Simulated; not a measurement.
# Fe2NbIn2F, BLYP: a self-consistent calculation at fixed positions

Program: an electronic-structure code (development build), plane waves with its own PAW datasets. The cell is a crystal's, with a point defect. It was generated, and needn't be a real material.

## Input

Lengths are in Å, energies in eV and positions fractional. Keys for the starting density, mixing and convergence are left out.

```yaml
crystal:
  lattice:
    - [3.864098, 0.037847, 0.025327]
    - [1.860809, -6.961706, 0.034667]
    - [-0.02476, 0.011428, -3.640675]
  atoms:
    - { symbol: Fe, position: [0.152403, 0.701268, 0.998905] }
    - { symbol: Fe, position: [0.849982, 0.292693, 0.011386] }
    - { symbol: Nb, position: [0.490397, 0.000161, 0.504861] }
    - { symbol: In, position: [0.710366, 0.577198, 0.505422] }
    - { symbol: In, position: [0.261193, 0.411331, 0.481952] }
    - { symbol: F, position: [0.003781, 0.998077, 0.928919] }
kpoints:
  mp_grid: { grid: [5, 3, 5], shift: [0.0, 0.5, 0.0] }
magnetization:
  spin_polarized: false
scf:
  occupations: { method: gaussian, width: 0.0394 }
  lower_state_search: "off"
hamiltonian:
  pseudopotentials: { kind: paw }
  xc: blyp
basis:
  ecutwfc: 420
```

## Result

- Free energy: -25570.4313 eV per cell, -4261.7385 eV per atom (its zero depends on the PAW datasets)
- Energy extrapolated to zero smearing: -25570.4249 eV per cell
- Valence electrons: 78
- k-points at the start of the run: 38
- Spin: not polarised

Electrons near each atom are the smooth valence density's integral over a sphere (radii in Å: Fe 1.40, Nb 1.40, In 1.40, F 0.96). The spheres may overlap, only waves up to 11 Å⁻¹ are summed, and the values aren't ionic charges.

| Atom | Electrons |
|---|---|
| Fe 1 | 15.53 |
| Fe 2 | 15.58 |
| Nb 3 | 10.96 |
| In 4 | 12.25 |
| In 5 | 12.27 |
| F 6 | 6.69 |

Long-wave Fourier components of the smooth valence density, as its integral over the cell times exp(-iG·r), in electrons:

| h k l | d, Å | Re | Im |
|---|---|---|---|
| 0 1 0 | 6.979 | -10.6 | -0.82 |
| 1 0 0 | 3.743 | 9.54 | -1.01 |
| 1 1 0 | 3.704 | 6.95 | -1.18 |
| 0 0 1 | 3.640 | 4.86 | 1.19 |
| 0 2 0 | 3.490 | 1.14 | -0.06 |
| 0 1 -1 | 3.236 | 6.43 | -2.90 |
| 0 1 1 | 3.219 | 3.30 | 3.78 |
| 1 -1 0 | 3.002 | -13.6 | 0.49 |
| 1 2 0 | 2.943 | -11.1 | 0.84 |
| 1 0 -1 | 2.624 | 24.7 | -1.25 |
| 1 1 -1 | 2.616 | 27.4 | -0.74 |
| 1 0 1 | 2.595 | 24.0 | 1.81 |
| 1 1 1 | 2.578 | 27.6 | 2.86 |
| 0 2 -1 | 2.527 | -25.8 | -3.68 |

This state isn't known to be the ground state.
